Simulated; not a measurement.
# Sb2Ni2, HSE06 with spin-orbit coupling: a self-consistent calculation at fixed positions

Program: an electronic-structure code (development build), plane waves with its own PAW datasets. The cell is a known structure type with other elements put in, at an estimated volume. It was generated, and needn't be a real material.

## Input

Lengths are in Å, energies in eV and positions fractional. Keys for the starting density, mixing and convergence are left out.

```yaml
crystal:
  lattice:
    - [1.970372, 3.412782, 0.0]
    - [-1.970372, 3.412782, 0.0]
    - [0.0, 0.0, 5.384384]
  atoms:
    - { symbol: Sb, position: [0.3333, 0.3334, 0.25] }
    - { symbol: Sb, position: [0.6666, 0.6667, 0.75] }
    - { symbol: Ni, position: [0.0, 0.0, 0.0], spin: 2, spin_axis: [0.0, 0.0, 1.0] }
    - { symbol: Ni, position: [0.0, 0.0, 0.5], spin: 2, spin_axis: [0.0, 0.0, 1.0] }
kpoints:
  mp_grid: { grid: [5, 5, 4], shift: [0, 0, 0] }
magnetization:
  noncollinear: true
  spin_orbit: true
scf:
  occupations: { method: fermi_dirac }
hamiltonian:
  pseudopotentials: { kind: paw_fr }
  xc: hse06
basis:
  ecutwfc: 420
```

## Result

- Free energy: -24649.5733 eV per cell, -6162.3933 eV per atom (its zero depends on the PAW datasets)
- Energy extrapolated to zero smearing: -24649.5478 eV per cell
- Valence electrons: 66
- k-points at the start of the run: 45
- Spin: spinor wavefunctions, with every site's spin moment under 0.01 μB

Electrons near each atom are the smooth valence density's integral over a sphere (radii in Å: Sb 1.40, Ni 1.38). The spheres may overlap, only waves up to 11 Å⁻¹ are summed, and the values aren't ionic charges.

| Atom | Electrons |
|---|---|
| Sb 1 | 13.14 |
| Sb 2 | 13.14 |
| Ni 3 | 17.82 |
| Ni 4 | 17.82 |

Long-wave Fourier components of the smooth valence density, as its integral over the cell times exp(-iG·r), in electrons:

| h k l | d, Å | Re | Im |
|---|---|---|---|
| 0 1 0 | 3.413 | 19.2 | 0.00 |
| 1 0 0 | 3.413 | 19.2 | 0.00 |
| 1 1 0 | 3.413 | 19.2 | 0.00 |
| 0 1 1 | 2.882 | -14.8 | 0.00 |
| 0 1 -1 | 2.882 | 14.8 | 0.00 |
| 1 0 1 | 2.882 | -14.8 | 0.00 |
| 1 0 -1 | 2.882 | 14.8 | 0.00 |
| 1 1 1 | 2.882 | 14.8 | 0.00 |
| 1 1 -1 | 2.882 | -14.8 | 0.00 |
| 0 0 2 | 2.692 | 9.78 | 0.00 |
| 0 1 2 | 2.114 | 28.2 | 0.00 |
| 0 1 -2 | 2.114 | 28.2 | 0.00 |
| 1 0 2 | 2.114 | 28.2 | 0.00 |
| 1 0 -2 | 2.114 | 28.2 | 0.00 |

This state isn't known to be the ground state.
